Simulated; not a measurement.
# NdO, PBE +U with spin-orbit coupling: a self-consistent calculation at fixed positions

Program: an electronic-structure code (development build), plane waves with its own PAW datasets. The cell is a known structure type with other elements put in, at an estimated volume. It was generated, and needn't be a real material.

## Input

Lengths are in Å, energies in eV and positions fractional. Keys for the starting density, mixing and convergence are left out.

```yaml
crystal:
  lattice:
    - [0.0, 2.59342043, 2.59342043]
    - [2.59342043, 0.0, 2.59342043]
    - [2.59342043, 2.59342043, 0.0]
  atoms:
    - { symbol: Nd, position: [0.0, 0.0, 0.0] }
    - { symbol: O, position: [0.5, 0.5, 0.5] }
kpoints:
  mp_grid: { grid: [6, 6, 6], shift: [0.0, 0.0, 0.0] }
magnetization:
  noncollinear: true
  spin_orbit: true
scf:
  occupations: { method: fermi_dirac, width: 0.0742 }
hamiltonian:
  pseudopotentials: { kind: paw_fr }
  xc: pbe
  hubbard:
    projectors: all-electron-ortho-atomic
    sites: [{ species: Nd, l: f, u_eff: 4.45 }]
basis:
  ecutwfc: 420
```

## Result

- Free energy: -7905.5395 eV per cell, -3952.7697 eV per atom (its zero depends on the PAW datasets)
- Energy extrapolated to zero smearing: -7905.5176 eV per cell
- Valence electrons: 20
- k-points at the start of the run: 112 (the crystal's symmetry wasn't imposed)
- Spin: spinor wavefunctions, with every site's spin moment under 0.01 μB

Electrons near each atom are the smooth valence density's integral over a sphere (radii in Å: Nd 1.40, O 0.95). The spheres may overlap, only waves up to 11 Å⁻¹ are summed, and the values aren't ionic charges.

| Atom | Electrons |
|---|---|
| Nd 1 | 11.64 |
| O 2 | 5.60 |

Eigenvalues of the Hubbard occupation matrices (spin and orbital together):

- Nd 1 4f: 0.01 0.01 0.01 0.01 0.01 0.01 0.01 0.01 0.01 0.01 0.79 0.79 0.97 0.97

Long-wave Fourier components of the smooth valence density, as its integral over the cell times exp(-iG·r), in electrons:

| h k l | d, Å | Re | Im |
|---|---|---|---|
| 0 0 1 | 2.995 | 2.14 | 0.00 |
| 0 1 0 | 2.995 | 2.13 | 0.00 |
| 1 0 0 | 2.995 | 2.14 | 0.00 |
| 1 1 1 | 2.995 | 2.14 | 0.00 |
| 0 1 1 | 2.593 | 9.52 | 0.00 |
| 1 0 1 | 2.593 | 9.52 | 0.00 |
| 1 1 0 | 2.593 | 9.52 | 0.00 |
| 0 1 -1 | 1.834 | 5.15 | 0.00 |
| 1 0 -1 | 1.834 | 5.14 | 0.00 |
| 1 1 2 | 1.834 | 5.14 | 0.00 |
| 1 2 1 | 1.834 | 5.15 | 0.00 |
| 1 -1 0 | 1.834 | 5.15 | 0.00 |
| 2 1 1 | 1.834 | 5.14 | 0.00 |
| 0 1 2 | 1.564 | -0.54 | 0.00 |

A later search on this cell and these settings reached a state 1145 meV per atom lower, so the state above isn't the ground state. An open f shell has many self-consistent states, and a run often ends in a higher one.
